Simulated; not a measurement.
# CeCu2Si2, PBE +U: a self-consistent calculation at fixed positions

Program: an electronic-structure code (development build), plane waves with its own PAW datasets. The cell matches entry 4500157 of the Crystallography Open Database, at 0.982 times its volume per atom.

## Input

Lengths are in Å, energies in eV and positions fractional. Keys for the starting density, mixing and convergence are left out.

```yaml
crystal:
  lattice:
    - [-2.03335495, 2.03335495, 4.92437624]
    - [2.03335495, -2.03335495, 4.92437624]
    - [2.03335495, 2.03335495, -4.92437624]
  atoms:
    - { symbol: Ce, position: [0.0, 0.0, 0.0] }
    - { symbol: Cu, position: [0.75, 0.25, 0.5] }
    - { symbol: Cu, position: [0.25, 0.75, 0.5] }
    - { symbol: Si, position: [0.37939, 0.37939, 0.0] }
    - { symbol: Si, position: [0.62061, 0.62061, 0.0] }
kpoints:
  mp_grid: { grid: [5, 5, 6], shift: [0.5, 0.5, 0.5] }
magnetization:
  spin_polarized: true
scf:
  occupations: { method: fermi_dirac }
hamiltonian:
  pseudopotentials: { kind: paw }
  xc: pbe
  hubbard:
    projectors: all-electron-ortho-atomic
    sites:
      - { species: Ce, l: f, u: 6.36, j: 0.48 }
      - { species: Cu, l: d, u: 7.6, j: 0.98 }
basis:
  ecutwfc: 420
```

## Result

- Free energy: -21097.9909 eV per cell, -4219.5982 eV per atom (its zero depends on the PAW datasets)
- Energy extrapolated to zero smearing: -21097.9707 eV per cell
- Valence electrons: 58
- k-points at the start of the run: 45
- Spin: collinear
- Total spin moment of the cell: about 1.0 μB

Electrons near each atom are the smooth valence density's integral over a sphere (radii in Å: Ce 1.40, Cu 1.40, Si 1.40). The spheres may overlap, only waves up to 11 Å⁻¹ are summed, and the values aren't ionic charges. The spin moments are the program's own, from other spheres that don't overlap.

| Atom | Electrons | Spin moment, μB |
|---|---|---|
| Ce 1 | 9.37 | 0.97 |
| Cu 2 | 18.86 | 0.00 |
| Cu 3 | 18.86 | 0.00 |
| Si 4 | 3.58 | -0.01 |
| Si 5 | 3.58 | -0.01 |

Long-wave Fourier components of the smooth valence density, as its integral over the cell times exp(-iG·r), in electrons:

| h k l | d, Å | Re | Im |
|---|---|---|---|
| 1 1 -1 | 4.924 | -25.7 | 0.00 |
| 0 1 0 | 3.759 | 3.67 | 0.00 |
| 0 1 -1 | 3.759 | 3.68 | 0.00 |
| 1 0 0 | 3.759 | 3.67 | 0.00 |
| 1 0 -1 | 3.759 | 3.68 | 0.00 |
| 0 0 1 | 2.876 | -22.6 | 0.00 |
| 1 -1 0 | 2.876 | -22.6 | 0.00 |
| 1 2 -2 | 2.554 | 4.07 | 0.00 |
| 1 2 -1 | 2.554 | 4.07 | 0.00 |
| 2 1 -2 | 2.554 | 4.07 | 0.00 |
| 2 1 -1 | 2.554 | 4.07 | 0.00 |
| 0 2 -1 | 2.483 | 29.6 | 0.00 |
| 1 1 0 | 2.483 | 29.6 | 0.00 |
| 1 1 -2 | 2.483 | 29.6 | 0.00 |

This state isn't known to be the ground state. An open f shell has many self-consistent states, and a run often ends in a higher one.
